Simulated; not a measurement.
# Pd3S8P2, revPBE: a self-consistent calculation at fixed positions

Program: an electronic-structure code (development build), plane waves with its own PAW datasets. The cell matches entry 1527147 of the Crystallography Open Database, at 1.022 times its volume per atom.

## Input

Lengths are in Å, energies in eV and positions fractional. Keys for the starting density, mixing and convergence are left out.

```yaml
crystal:
  lattice:
    - [6.884969, 0.0, 0.0]
    - [-3.442484, 5.962558, 0.0]
    - [0.0, 0.0, 7.290856]
  atoms:
    - { symbol: Pd, position: [0.5, 0.0, 0.0] }
    - { symbol: Pd, position: [0.0, 0.5, 0.0] }
    - { symbol: Pd, position: [0.5, 0.5, 0.0] }
    - { symbol: S, position: [0.174, 0.826, 0.177] }
    - { symbol: S, position: [0.174, 0.348, 0.177] }
    - { symbol: S, position: [0.652, 0.826, 0.177] }
    - { symbol: S, position: [0.826, 0.174, 0.823] }
    - { symbol: S, position: [0.348, 0.174, 0.823] }
    - { symbol: S, position: [0.826, 0.652, 0.823] }
    - { symbol: P, position: [0.3333, 0.6667, 0.3] }
    - { symbol: P, position: [0.6667, 0.3333, 0.7] }
    - { symbol: S, position: [0.3333, 0.6667, 0.58] }
    - { symbol: S, position: [0.6667, 0.3333, 0.42] }
kpoints:
  mp_grid: { grid: [3, 3, 3], shift: [0.0, 0.0, 0.5] }
magnetization:
  spin_polarized: false
scf:
  occupations: { method: methfessel_paxton, width: 0.0635 }
  lower_state_search: "off"
hamiltonian:
  pseudopotentials: { kind: paw }
  xc: revpbe
basis:
  ecutwfc: 420
```

## Result

- Free energy: -29690.9306 eV per cell, -2283.9177 eV per atom (its zero depends on the PAW datasets)
- Energy extrapolated to zero smearing: -29690.9306 eV per cell
- Valence electrons: 112
- k-points at the start of the run: 10
- Spin: not polarised

Electrons near each atom are the smooth valence density's integral over a sphere (radii in Å: Pd 1.40, S 1.32, P 1.39). The spheres may overlap, only waves up to 11 Å⁻¹ are summed, and the values aren't ionic charges.

| Atom | Electrons |
|---|---|
| Pd 1 | 17.55 |
| Pd 2 | 17.55 |
| Pd 3 | 17.55 |
| S 4 | 5.52 |
| S 5 | 5.52 |
| S 6 | 5.52 |
| S 7 | 5.52 |
| S 8 | 5.52 |
| S 9 | 5.52 |
| P 10 | 5.43 |
| P 11 | 5.43 |
| S 12 | 5.33 |
| S 13 | 5.33 |

Long-wave Fourier components of the smooth valence density, as its integral over the cell times exp(-iG·r), in electrons:

| h k l | d, Å | Re | Im |
|---|---|---|---|
| 0 0 1 | 7.291 | 51.4 | 0.00 |
| 0 1 0 | 5.963 | -21.3 | 0.00 |
| 1 0 0 | 5.963 | -21.3 | 0.00 |
| 1 -1 0 | 5.963 | -21.3 | 0.00 |
| 0 1 1 | 4.616 | -0.26 | 0.00 |
| 0 1 -1 | 4.616 | -17.5 | 0.00 |
| 1 0 1 | 4.616 | -17.5 | 0.00 |
| 1 0 -1 | 4.616 | -0.26 | 0.00 |
| 1 -1 1 | 4.616 | -0.25 | 0.00 |
| 1 -1 -1 | 4.616 | -17.5 | 0.00 |
| 0 0 2 | 3.645 | 27.7 | 0.00 |
| 1 1 0 | 3.442 | -8.38 | 0.00 |
| 1 -2 0 | 3.442 | -8.38 | 0.00 |
| 2 -1 0 | 3.442 | -8.38 | 0.00 |

This state isn't known to be the ground state.
